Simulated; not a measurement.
# Zn2Zr2N4H8, r2SCAN: a self-consistent calculation at fixed positions

Program: an electronic-structure code (development build), plane waves with its own PAW datasets. The cell is a known structure type with other elements put in, at an estimated volume. It was generated, and needn't be a real material.

## Input

Lengths are in Å, energies in eV and positions fractional. Keys for the starting density, mixing and convergence are left out.

```yaml
crystal:
  lattice:
    - [3.930006, 0.0, 0.0]
    - [0.0, 6.427797, 0.0]
    - [-1.054955, 0.0, 6.715338]
  atoms:
    - { symbol: Zn, position: [0.7668, 0.9555, 0.5505] }
    - { symbol: Zn, position: [0.2332, 0.4555, 0.4495] }
    - { symbol: Zr, position: [0.78305, 0.3284, 0.62736] }
    - { symbol: Zr, position: [0.21695, 0.8284, 0.37264] }
    - { symbol: "N", position: [0.831, 0.836, 0.8168] }
    - { symbol: "N", position: [0.169, 0.336, 0.1832] }
    - { symbol: H, position: [0.812, 0.689093, 0.805491] }
    - { symbol: H, position: [0.188, 0.189093, 0.194509] }
    - { symbol: H, position: [0.057964, 0.866337, 0.880531] }
    - { symbol: H, position: [0.942036, 0.366337, 0.119469] }
    - { symbol: "N", position: [0.606, 0.904, 0.9323] }
    - { symbol: "N", position: [0.394, 0.404, 0.0677] }
    - { symbol: H, position: [0.602, 0.0404, 0.9186] }
    - { symbol: H, position: [0.398, 0.5404, 0.0814] }
    - { symbol: H, position: [0.7532, 0.8815, 0.0581] }
    - { symbol: H, position: [0.2468, 0.3815, 0.9419] }
kpoints:
  mp_grid: { grid: [5, 3, 3], shift: [0.5, 0.0, 0.0] }
magnetization:
  spin_polarized: false
scf:
  occupations: { method: fermi_dirac, width: 0.1496 }
  lower_state_search: "off"
hamiltonian:
  pseudopotentials: { kind: paw }
  xc: r2scan
basis:
  ecutwfc: 500
```

## Result

- Free energy: -16696.4884 eV per cell, -1043.5305 eV per atom (its zero depends on the PAW datasets)
- Energy extrapolated to zero smearing: -16696.1981 eV per cell
- Valence electrons: 76
- k-points at the start of the run: 16
- Spin: not polarised

Electrons near each atom are the smooth valence density's integral over a sphere (radii in Å: Zn 1.40, Zr 1.40, N 1.02, H 0.66). The spheres may overlap, only waves up to 11 Å⁻¹ are summed, and the values aren't ionic charges.

| Atom | Electrons |
|---|---|
| Zn 1 | 12.03 |
| Zn 2 | 12.03 |
| Zr 3 | 10.16 |
| Zr 4 | 10.16 |
| N 5 | 5.92 |
| N 6 | 5.92 |
| H 7 | 1.12 |
| H 8 | 1.12 |
| H 9 | 1.12 |
| H 10 | 1.12 |
| N 11 | 5.90 |
| N 12 | 5.90 |
| H 13 | 1.28 |
| H 14 | 1.28 |
| H 15 | 1.11 |
| H 16 | 1.11 |

Long-wave Fourier components of the smooth valence density, as its integral over the cell times exp(-iG·r), in electrons:

| h k l | d, Å | Re | Im |
|---|---|---|---|
| 0 0 1 | 6.715 | -18.3 | 0.00 |
| 0 1 1 | 4.644 | -0.99 | 7.64 |
| 0 1 -1 | 4.644 | 0.99 | -7.64 |
| 1 0 0 | 3.882 | 3.33 | 0.00 |
| 1 0 -1 | 3.613 | 16.3 | 0.00 |
| 0 0 2 | 3.358 | 15.3 | 0.00 |
| 1 1 0 | 3.323 | -3.00 | 18.9 |
| 1 -1 0 | 3.323 | 3.00 | 18.9 |
| 0 2 0 | 3.214 | 7.21 | 33.8 |
| 1 0 1 | 3.156 | -28.8 | 0.00 |
| 1 1 -1 | 3.149 | -6.88 | -5.43 |
| 1 -1 -1 | 3.149 | 6.88 | -5.43 |
| 0 1 2 | 2.976 | -15.8 | 3.69 |
| 0 1 -2 | 2.976 | 15.8 | -3.69 |

This state isn't known to be the ground state.
